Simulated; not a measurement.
# Si6Ag4Li6, PBE: a self-consistent calculation at fixed positions

Program: an electronic-structure code (development build), plane waves with its own PAW datasets. The cell is strained, with displaced atoms. It was generated, and needn't be a real material.

## Input

Lengths are in Å, energies in eV and positions fractional. Keys for the starting density, mixing and convergence are left out.

```yaml
crystal:
  lattice:
    - [5.994479, 0.047599, 0.016567]
    - [0.047599, 5.825653, 0.104028]
    - [0.016865, 0.105901, 6.283217]
  atoms:
    - { symbol: Si, position: [0.250072, 0.253494, 0.268371] }
    - { symbol: Si, position: [0.252758, 0.231803, 0.743822] }
    - { symbol: Si, position: [0.722774, 0.747272, 0.747946] }
    - { symbol: Si, position: [0.731779, 0.747044, 0.262655] }
    - { symbol: Ag, position: [0.006055, 0.012486, 0.997133] }
    - { symbol: Ag, position: [0.486332, 0.000825, 0.486329] }
    - { symbol: Ag, position: [0.51014, 0.493106, 0.998966] }
    - { symbol: Ag, position: [0.005723, 0.493275, 0.502062] }
    - { symbol: Li, position: [0.988483, 0.008213, 0.505858] }
    - { symbol: Li, position: [0.501698, 0.019458, 0.017853] }
    - { symbol: Li, position: [0.508037, 0.491265, 0.47722] }
    - { symbol: Li, position: [0.983012, 0.505111, 0.987653] }
    - { symbol: Si, position: [0.249161, 0.752913, 0.255818] }
    - { symbol: Si, position: [0.758661, 0.248669, 0.735212] }
    - { symbol: Li, position: [0.741037, 0.248887, 0.248376] }
    - { symbol: Li, position: [0.249428, 0.737478, 0.762632] }
kpoints:
  mp_grid: { grid: [3, 3, 3], shift: [0.0, 0.0, 0.0] }
magnetization:
  spin_polarized: false
scf:
  occupations: { method: fermi_dirac }
  lower_state_search: "off"
hamiltonian:
  pseudopotentials: { kind: paw }
  xc: pbe
basis:
  ecutwfc: 420
```

## Result

- Free energy: -35404.7818 eV per cell, -2212.7989 eV per atom (its zero depends on the PAW datasets)
- Energy extrapolated to zero smearing: -35404.7172 eV per cell
- Valence electrons: 118
- k-points at the start of the run: 14
- Spin: not polarised

Electrons near each atom are the smooth valence density's integral over a sphere (radii in Å: Si 1.40, Ag 1.40, Li 1.40). The spheres may overlap, only waves up to 11 Å⁻¹ are summed, and the values aren't ionic charges.

| Atom | Electrons |
|---|---|
| Si 1 | 3.44 |
| Si 2 | 3.38 |
| Si 3 | 3.32 |
| Si 4 | 3.34 |
| Ag 5 | 18.31 |
| Ag 6 | 18.48 |
| Ag 7 | 18.34 |
| Ag 8 | 18.40 |
| Li 9 | 3.11 |
| Li 10 | 3.10 |
| Li 11 | 3.21 |
| Li 12 | 2.99 |
| Si 13 | 3.35 |
| Si 14 | 3.38 |
| Li 15 | 3.03 |
| Li 16 | 2.94 |

Long-wave Fourier components of the smooth valence density, as its integral over the cell times exp(-iG·r), in electrons:

| h k l | d, Å | Re | Im |
|---|---|---|---|
| 0 0 1 | 6.280 | -0.81 | -1.18 |
| 1 0 0 | 5.994 | -0.78 | -1.08 |
| 0 1 0 | 5.822 | 0.01 | -3.34 |
| 1 0 1 | 4.347 | -0.04 | 4.74 |
| 0 1 1 | 4.346 | -0.21 | -1.97 |
| 1 0 -1 | 4.325 | -0.19 | -0.52 |
| 1 1 0 | 4.210 | 0.32 | -3.85 |
| 0 1 -1 | 4.198 | 0.29 | 0.58 |
| 1 -1 0 | 4.143 | -0.28 | -1.30 |
| 1 1 1 | 3.544 | 48.3 | 0.61 |
| 1 -1 -1 | 3.493 | 47.4 | -2.53 |
| 1 1 -1 | 3.452 | 47.1 | -1.78 |
| 1 -1 1 | 3.425 | 46.0 | -0.12 |
| 0 0 2 | 3.140 | 48.3 | 3.30 |

This state isn't known to be the ground state.
